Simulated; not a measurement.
# Rb3F6Tl, PBE: a self-consistent calculation at fixed positions

Program: an electronic-structure code (development build), plane waves with its own PAW datasets. The cell is strained, with displaced atoms. It was generated, and needn't be a real material.

## Input

Lengths are in Å, energies in eV and positions fractional. Keys for the starting density, mixing and convergence are left out.

```yaml
crystal:
  lattice:
    - [0.001256, 6.557087, -0.047587]
    - [6.585272, 0.001256, 0.012894]
    - [3.283954, 3.313532, -4.752032]
  atoms:
    - { symbol: Rb, position: [0.494021, 0.507, 0.997514] }
    - { symbol: F, position: [0.210071, 0.203269, 0.581402] }
    - { symbol: F, position: [0.795957, 0.800467, 0.402667] }
    - { symbol: Rb, position: [0.736074, 0.240708, 0.508666] }
    - { symbol: Rb, position: [0.258525, 0.769359, 0.470797] }
    - { symbol: F, position: [0.977409, 0.281107, 0.004164] }
    - { symbol: F, position: [0.304265, 0.005984, 0.973318] }
    - { symbol: F, position: [0.994503, 0.705054, 0.011153] }
    - { symbol: F, position: [0.722666, 0.006933, 0.991122] }
    - { symbol: Tl, position: [0.012787, 0.00314, 0.994595] }
kpoints:
  mp_grid: { grid: [4, 4, 4], shift: [0.5, 0.0, 0.5] }
magnetization:
  spin_polarized: false
scf:
  occupations: { method: fermi_dirac }
  lower_state_search: "off"
hamiltonian:
  pseudopotentials: { kind: paw }
  xc: pbe
basis:
  ecutwfc: 420
```

## Result

- Free energy: -26097.9896 eV per cell, -2609.7990 eV per atom (its zero depends on the PAW datasets)
- Energy extrapolated to zero smearing: -26097.9896 eV per cell
- Valence electrons: 82
- k-points at the start of the run: 32
- Spin: not polarised

Electrons near each atom are the smooth valence density's integral over a sphere (radii in Å: Rb 1.40, F 0.96, Tl 1.40). The spheres may overlap, only waves up to 11 Å⁻¹ are summed, and the values aren't ionic charges.

| Atom | Electrons |
|---|---|
| Rb 1 | 7.44 |
| F 2 | 6.77 |
| F 3 | 6.78 |
| Rb 4 | 7.49 |
| Rb 5 | 7.46 |
| F 6 | 6.81 |
| F 7 | 6.85 |
| F 8 | 6.79 |
| F 9 | 6.80 |
| Tl 10 | 12.90 |

Long-wave Fourier components of the smooth valence density, as its integral over the cell times exp(-iG·r), in electrons:

| h k l | d, Å | Re | Im |
|---|---|---|---|
| 1 0 1 | 5.427 | 17.4 | -0.28 |
| 0 1 0 | 5.416 | 18.9 | -0.69 |
| 0 1 1 | 5.396 | 17.6 | 1.47 |
| 1 0 0 | 5.354 | 16.0 | 0.38 |
| 0 0 1 | 4.734 | 18.3 | -0.10 |
| 1 1 1 | 4.647 | 11.5 | -1.06 |
| 1 -1 0 | 4.645 | 9.04 | -0.78 |
| 1 -1 1 | 3.338 | 5.89 | 0.77 |
| 1 1 2 | 3.329 | 8.33 | 0.05 |
| 1 1 0 | 3.304 | 6.55 | -0.52 |
| 1 -1 -1 | 3.294 | 4.65 | 0.31 |
| 0 2 1 | 3.293 | 34.5 | -0.10 |
| 2 0 1 | 3.278 | 34.1 | 2.57 |
| 1 0 2 | 2.860 | 5.06 | -1.13 |

This state isn't known to be the ground state.
